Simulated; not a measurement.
# IrSb, PBE: a self-consistent calculation at fixed positions

Program: an electronic-structure code (development build), plane waves with its own PAW datasets. The cell is a known structure type with other elements put in, at an estimated volume. It was generated, and needn't be a real material.

## Input

Lengths are in Å, energies in eV and positions fractional. Keys for the starting density, mixing and convergence are left out.

```yaml
crystal:
  lattice:
    - [1.900366, 3.291526, 0.0]
    - [-1.900366, 3.291526, 0.0]
    - [0.0, -2.194351, 3.410632]
  atoms:
    - { symbol: Ir, position: [0.0, 0.0, 0.0] }
    - { symbol: Sb, position: [0.5, 0.5, 0.5] }
kpoints:
  mp_grid: { grid: [6, 6, 5], shift: [0.5, 0.5, 0.0] }
magnetization:
  spin_polarized: false
scf:
  occupations: { method: fermi_dirac, width: 0.1009 }
  lower_state_search: "off"
hamiltonian:
  pseudopotentials: { kind: paw }
  xc: pbe
basis:
  ecutwfc: 420
```

## Result

- Free energy: -18419.3033 eV per cell, -9209.6516 eV per atom (its zero depends on the PAW datasets)
- Energy extrapolated to zero smearing: -18419.2788 eV per cell
- Valence electrons: 32
- k-points at the start of the run: 54
- Spin: not polarised

Electrons near each atom are the smooth valence density's integral over a sphere (radii in Å: Ir 1.40, Sb 1.40). The spheres may overlap, only waves up to 11 Å⁻¹ are summed, and the values aren't ionic charges.

| Atom | Electrons |
|---|---|
| Ir 1 | 15.91 |
| Sb 2 | 13.12 |

Long-wave Fourier components of the smooth valence density, as the integral over the cell of the density times exp(-iG·r), in electrons:

| h k l | d, Å | Re | Im |
|---|---|---|---|
| 0 0 1 | 3.411 | 1.47 | 0.00 |
| 1 0 0 | 3.133 | 1.27 | 0.00 |
| 1 1 -1 | 3.133 | 1.26 | 0.00 |
| 0 1 0 | 3.133 | 1.27 | 0.00 |
| 1 0 -1 | 2.768 | 17.3 | 0.00 |
| 1 1 0 | 2.768 | 17.3 | 0.00 |
| 0 1 -1 | 2.768 | 17.3 | 0.00 |
| 1 0 1 | 2.020 | 11.7 | 0.00 |
| 0 1 1 | 2.020 | 11.7 | 0.00 |
| 1 1 -2 | 2.020 | 11.7 | 0.00 |
| 2 1 -1 | 1.900 | 10.7 | 0.00 |
| 1 2 -1 | 1.900 | 10.7 | 0.00 |
| 1 -1 0 | 1.900 | 10.7 | 0.00 |
| 1 0 -2 | 1.738 | -0.66 | 0.00 |

This state isn't known to be the ground state.
